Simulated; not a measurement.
# O4Ge2H8Ru2Mg4, PBE: a self-consistent calculation at fixed positions

Program: an electronic-structure code (development build), plane waves with its own PAW datasets. The cell is a stack of two films. It was generated, and needn't be a real material.

## Input

Lengths are in Å, energies in eV and positions fractional. Keys for the starting density, mixing and convergence are left out.

```yaml
crystal:
  lattice:
    - [4.662133, 0.003122, 0.007733]
    - [0.003632, 5.474381, -0.130263]
    - [0.014276, -0.206756, 8.735732]
  atoms:
    - { symbol: O, position: [0.880112, 0.469297, 0.209756] }
    - { symbol: O, position: [0.77346, 0.974943, 0.213457] }
    - { symbol: O, position: [0.283347, 0.036016, 0.042063] }
    - { symbol: O, position: [0.400529, 0.537165, 0.055242] }
    - { symbol: Ge, position: [0.569893, 0.24876, 0.131287] }
    - { symbol: Ge, position: [0.066428, 0.752841, 0.134842] }
    - { symbol: H, position: [0.758741, 0.501533, 0.531] }
    - { symbol: H, position: [0.242472, 0.026153, 0.835799] }
    - { symbol: H, position: [0.709209, 0.027085, 0.827287] }
    - { symbol: H, position: [0.229347, 0.501119, 0.534922] }
    - { symbol: Ru, position: [0.992715, 0.330079, 0.432643] }
    - { symbol: Ru, position: [0.469619, 0.195348, 0.922127] }
    - { symbol: H, position: [0.975645, 0.680566, 0.928227] }
    - { symbol: H, position: [0.475408, 0.844328, 0.435264] }
    - { symbol: H, position: [0.483509, 0.406917, 0.781247] }
    - { symbol: H, position: [0.98345, 0.114046, 0.58069] }
    - { symbol: Mg, position: [0.000929, 0.347707, 0.779179] }
    - { symbol: Mg, position: [0.474936, 0.163732, 0.576869] }
    - { symbol: Mg, position: [0.485058, 0.516597, 0.299433] }
    - { symbol: Mg, position: [0.98904, 0.82819, 0.391638] }
kpoints:
  mp_grid: { grid: [4, 4, 2], shift: [0.0, 0.5, 0.5] }
magnetization:
  spin_polarized: false
scf:
  occupations: { method: fermi_dirac }
  lower_state_search: "off"
hamiltonian:
  pseudopotentials: { kind: paw }
  xc: pbe
basis:
  ecutwfc: 420
```

## Result

- Free energy: -30427.0200 eV per cell, -1521.3510 eV per atom (its zero depends on the PAW datasets)
- Energy extrapolated to zero smearing: -30426.9483 eV per cell
- Valence electrons: 132
- k-points at the start of the run: 16
- Spin: not polarised

Electrons near each atom are the smooth valence density's integral over a sphere (radii in Å: O 0.95, Ge 1.40, H 0.66, Ru 1.40, Mg 1.40). The spheres may overlap, only waves up to 11 Å⁻¹ are summed, and the values aren't ionic charges.

| Atom | Electrons |
|---|---|
| O 1 | 5.74 |
| O 2 | 5.69 |
| O 3 | 5.98 |
| O 4 | 5.67 |
| Ge 5 | 15.11 |
| Ge 6 | 13.55 |
| H 7 | 0.68 |
| H 8 | 0.71 |
| H 9 | 0.67 |
| H 10 | 0.67 |
| Ru 11 | 15.41 |
| Ru 12 | 17.08 |
| H 13 | 0.62 |
| H 14 | 0.63 |
| H 15 | 0.68 |
| H 16 | 0.66 |
| Mg 17 | 8.91 |
| Mg 18 | 8.92 |
| Mg 19 | 9.71 |
| Mg 20 | 9.29 |

Long-wave Fourier components of the smooth valence density, as its integral over the cell times exp(-iG·r), in electrons:

| h k l | d, Å | Re | Im |
|---|---|---|---|
| 0 0 1 | 8.728 | 12.7 | -31.3 |
| 0 1 0 | 5.470 | -6.72 | -30.6 |
| 0 1 -1 | 4.737 | -12.1 | -8.92 |
| 1 0 0 | 4.662 | -0.50 | -2.57 |
| 0 1 1 | 4.539 | 22.8 | 6.51 |
| 0 0 2 | 4.364 | 5.68 | -3.00 |
| 1 0 1 | 4.118 | -12.7 | -13.2 |
| 1 0 -1 | 4.107 | -27.7 | -0.34 |
| 1 1 0 | 3.551 | -0.48 | 23.4 |
| 1 -1 0 | 3.546 | -11.0 | -25.3 |
| 0 1 -2 | 3.493 | 6.11 | -3.90 |
| 0 1 2 | 3.335 | 14.5 | -12.8 |
| 1 -1 1 | 3.324 | -11.2 | -25.5 |
| 1 1 -1 | 3.322 | -7.50 | 36.8 |

This state isn't known to be the ground state.
